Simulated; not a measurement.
# LuS2Na, PBE: a self-consistent calculation at fixed positions

Program: an electronic-structure code (development build), plane waves with its own PAW datasets. The cell is strained, with displaced atoms. It was generated, and needn't be a real material.

## Input

Lengths are in Å, energies in eV and positions fractional. Keys for the starting density, mixing and convergence are left out.

```yaml
crystal:
  lattice:
    - [1.98935, 3.446999, 0.015572]
    - [-1.972807, 3.437448, 0.027409]
    - [-0.025516, -2.252881, 6.670163]
  atoms:
    - { symbol: Lu, position: [0.957478, 0.038975, 0.014864] }
    - { symbol: S, position: [0.24727, 0.266565, 0.781012] }
    - { symbol: S, position: [0.718076, 0.765377, 0.21446] }
    - { symbol: Na, position: [0.458374, 0.573765, 0.503643] }
kpoints:
  mp_grid: { grid: [5, 5, 3], shift: [0.5, 0.5, 0.0] }
magnetization:
  spin_polarized: false
scf:
  occupations: { method: fermi_dirac }
  lower_state_search: "off"
hamiltonian:
  pseudopotentials: { kind: paw }
  xc: pbe
basis:
  ecutwfc: 420
```

## Result

- Free energy: -18030.1396 eV per cell, -4507.5349 eV per atom (its zero depends on the PAW datasets)
- Energy extrapolated to zero smearing: -18030.1396 eV per cell
- Valence electrons: 46
- k-points at the start of the run: 38
- Spin: not polarised

Electrons near each atom are the smooth valence density's integral over a sphere (radii in Å: Lu 1.40, S 1.32, Na 1.40). The spheres may overlap, only waves up to 11 Å⁻¹ are summed, and the values aren't ionic charges.

| Atom | Electrons |
|---|---|
| Lu 1 | 22.84 |
| S 2 | 5.38 |
| S 3 | 5.46 |
| Na 4 | 8.23 |

Long-wave Fourier components of the smooth valence density, as its integral over the cell times exp(-iG·r), in electrons:

| h k l | d, Å | Re | Im |
|---|---|---|---|
| 0 0 1 | 6.684 | 16.5 | -1.84 |
| 1 0 0 | 3.392 | 10.3 | 2.98 |
| 1 1 -1 | 3.385 | 10.5 | 3.35 |
| 0 1 0 | 3.384 | 11.5 | -1.30 |
| 0 0 2 | 3.342 | 19.0 | -3.88 |
| 1 1 0 | 3.268 | 18.5 | -1.03 |
| 1 0 -1 | 3.254 | 17.3 | 7.71 |
| 0 1 -1 | 3.231 | 17.9 | -4.96 |
| 0 1 1 | 2.844 | 26.2 | -8.97 |
| 1 0 1 | 2.838 | 27.3 | 4.96 |
| 1 1 -2 | 2.821 | 27.1 | 2.33 |
| 1 1 1 | 2.628 | 8.39 | 0.27 |
| 1 0 -2 | 2.610 | 6.85 | 4.91 |
| 0 1 -2 | 2.591 | 8.31 | 1.82 |

This state isn't known to be the ground state.
